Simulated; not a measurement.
# Te4H2Se2, PBE: a self-consistent calculation at fixed positions

Program: an electronic-structure code (development build), plane waves with its own PAW datasets. The cell is a known structure type with other elements put in, at an estimated volume. It was generated, and needn't be a real material.

## Input

Lengths are in Å, energies in eV and positions fractional. Keys for the starting density, mixing and convergence are left out.

```yaml
crystal:
  lattice:
    - [3.962765, 0.0, 0.0]
    - [1.981382, -11.653002, 0.0]
    - [0.0, 0.0, -3.961835]
  atoms:
    - { symbol: Te, position: [0.57264, 0.85472, 0.75] }
    - { symbol: Te, position: [0.42736, 0.14528, 0.25] }
    - { symbol: Te, position: [0.92749, 0.14502, 0.75] }
    - { symbol: Te, position: [0.07251, 0.85498, 0.25] }
    - { symbol: H, position: [0.1772, 0.6456, 0.75] }
    - { symbol: H, position: [0.8228, 0.3544, 0.25] }
    - { symbol: Se, position: [0.29636, 0.40728, 0.75] }
    - { symbol: Se, position: [0.70364, 0.59272, 0.25] }
kpoints:
  mp_grid: { grid: [5, 2, 5], shift: [0.5, 0.0, 0.5] }
magnetization:
  spin_polarized: false
scf:
  occupations: { method: fermi_dirac }
  lower_state_search: "off"
hamiltonian:
  pseudopotentials: { kind: paw }
  xc: pbe
basis:
  ecutwfc: 420
```

## Result

- Free energy: -38881.0116 eV per cell, -4860.1264 eV per atom (its zero depends on the PAW datasets)
- Energy extrapolated to zero smearing: -38880.8927 eV per cell
- Valence electrons: 98
- k-points at the start of the run: 18
- Spin: not polarised

Electrons near each atom are the smooth valence density's integral over a sphere (radii in Å: Te 1.40, H 0.66, Se 1.40). The spheres may overlap, only waves up to 11 Å⁻¹ are summed, and the values aren't ionic charges.

| Atom | Electrons |
|---|---|
| Te 1 | 14.17 |
| Te 2 | 14.17 |
| Te 3 | 14.17 |
| Te 4 | 14.17 |
| H 5 | 0.42 |
| H 6 | 0.42 |
| Se 7 | 14.46 |
| Se 8 | 14.46 |

Long-wave Fourier components of the smooth valence density, as its integral over the cell times exp(-iG·r), in electrons:

| h k l | d, Å | Re | Im |
|---|---|---|---|
| 0 1 0 | 11.653 | 10.3 | 0.00 |
| 0 2 0 | 5.827 | -2.70 | 0.00 |
| 1 0 0 | 3.907 | -6.51 | 0.00 |
| 1 1 0 | 3.907 | -6.51 | 0.00 |
| 0 3 0 | 3.884 | -35.5 | 0.00 |
| 0 1 1 | 3.751 | 12.3 | 0.00 |
| 0 1 -1 | 3.751 | -12.3 | 0.00 |
| 1 2 0 | 3.530 | 16.9 | 0.00 |
| 1 -1 0 | 3.530 | 16.9 | 0.00 |
| 0 2 1 | 3.276 | -19.6 | 0.00 |
| 0 2 -1 | 3.276 | 19.6 | 0.00 |
| 1 3 0 | 3.019 | -20.5 | 0.00 |
| 1 -2 0 | 3.019 | -20.5 | 0.00 |
| 0 4 0 | 2.913 | -47.3 | 0.00 |

This state isn't known to be the ground state.
